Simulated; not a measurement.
# Ca2Ge2O6, r2SCAN: a self-consistent calculation at fixed positions

Program: an electronic-structure code (development build), plane waves with its own PAW datasets. The cell is a known structure type with other elements put in, at an estimated volume. It was generated, and needn't be a real material. It carries a charge of -1 e.

## Input

Lengths are in Å, energies in eV and positions fractional. Keys for the starting density, mixing and convergence are left out.

```yaml
crystal:
  lattice:
    - [2.447328, -1.750822, -4.426235]
    - [0.0, 3.009109, -4.426235]
    - [3.405261, 1.750822, 4.426235]
  atoms:
    - { symbol: Ca, position: [0.367, 0.367, 0.101] }
    - { symbol: Ca, position: [0.633, 0.633, 0.899] }
    - { symbol: Ge, position: [0.1553, 0.1553, 0.4659] }
    - { symbol: Ge, position: [0.8447, 0.8447, 0.5341] }
    - { symbol: O, position: [0.553, 0.96, 0.713] }
    - { symbol: O, position: [0.2, 0.553, 0.713] }
    - { symbol: O, position: [0.96, 0.2, 0.713] }
    - { symbol: O, position: [0.447, 0.04, 0.287] }
    - { symbol: O, position: [0.8, 0.447, 0.287] }
    - { symbol: O, position: [0.04, 0.8, 0.287] }
kpoints:
  mp_grid: { grid: [4, 4, 4], shift: [0.0, 0.0, 0.0] }
magnetization:
  spin_polarized: false
scf:
  occupations: { method: tetrahedron }
  lower_state_search: "off"
hamiltonian:
  pseudopotentials: { kind: paw }
  xc: r2scan
total_charge: -1
basis:
  ecutwfc: 500
```

## Result

- Free energy: -15657.6240 eV per cell, -1565.7624 eV per atom (its zero depends on the PAW datasets)
- Valence electrons: 85
- k-points at the start of the run: 14
- Spin: not polarised

Electrons near each atom are the smooth valence density's integral over a sphere (radii in Å: Ca 1.40, Ge 1.40, O 0.95). The spheres may overlap, only waves up to 11 Å⁻¹ are summed, and the values aren't ionic charges.

| Atom | Electrons |
|---|---|
| Ca 1 | 8.74 |
| Ca 2 | 8.74 |
| Ge 3 | 13.80 |
| Ge 4 | 13.80 |
| O 5 | 5.78 |
| O 6 | 5.78 |
| O 7 | 5.78 |
| O 8 | 5.78 |
| O 9 | 5.78 |
| O 10 | 5.78 |

Long-wave Fourier components of the smooth valence density, as the integral over the cell of the density times exp(-iG·r), in electrons:

| h k l | d, Å | Re | Im |
|---|---|---|---|
| 0 0 1 | 4.970 | -18.1 | 0.00 |
| 0 1 0 | 4.426 | 6.48 | 0.00 |
| 1 0 0 | 4.426 | 6.48 | 0.00 |
| 1 1 -1 | 4.426 | 6.48 | 0.00 |
| 1 1 0 | 3.936 | -14.0 | 0.00 |
| 0 1 -1 | 3.936 | -14.0 | 0.00 |
| 1 0 -1 | 3.936 | -14.0 | 0.00 |
| 1 0 1 | 2.905 | -21.7 | 0.00 |
| 0 1 1 | 2.905 | -21.7 | 0.00 |
| 1 1 -2 | 2.905 | -21.7 | 0.00 |
| 1 2 -1 | 2.676 | 16.5 | 0.00 |
| 2 1 -1 | 2.676 | 16.5 | 0.00 |
| 1 -1 0 | 2.676 | 16.5 | 0.00 |
| 0 1 -2 | 2.508 | 6.72 | 0.00 |

This state isn't known to be the ground state.
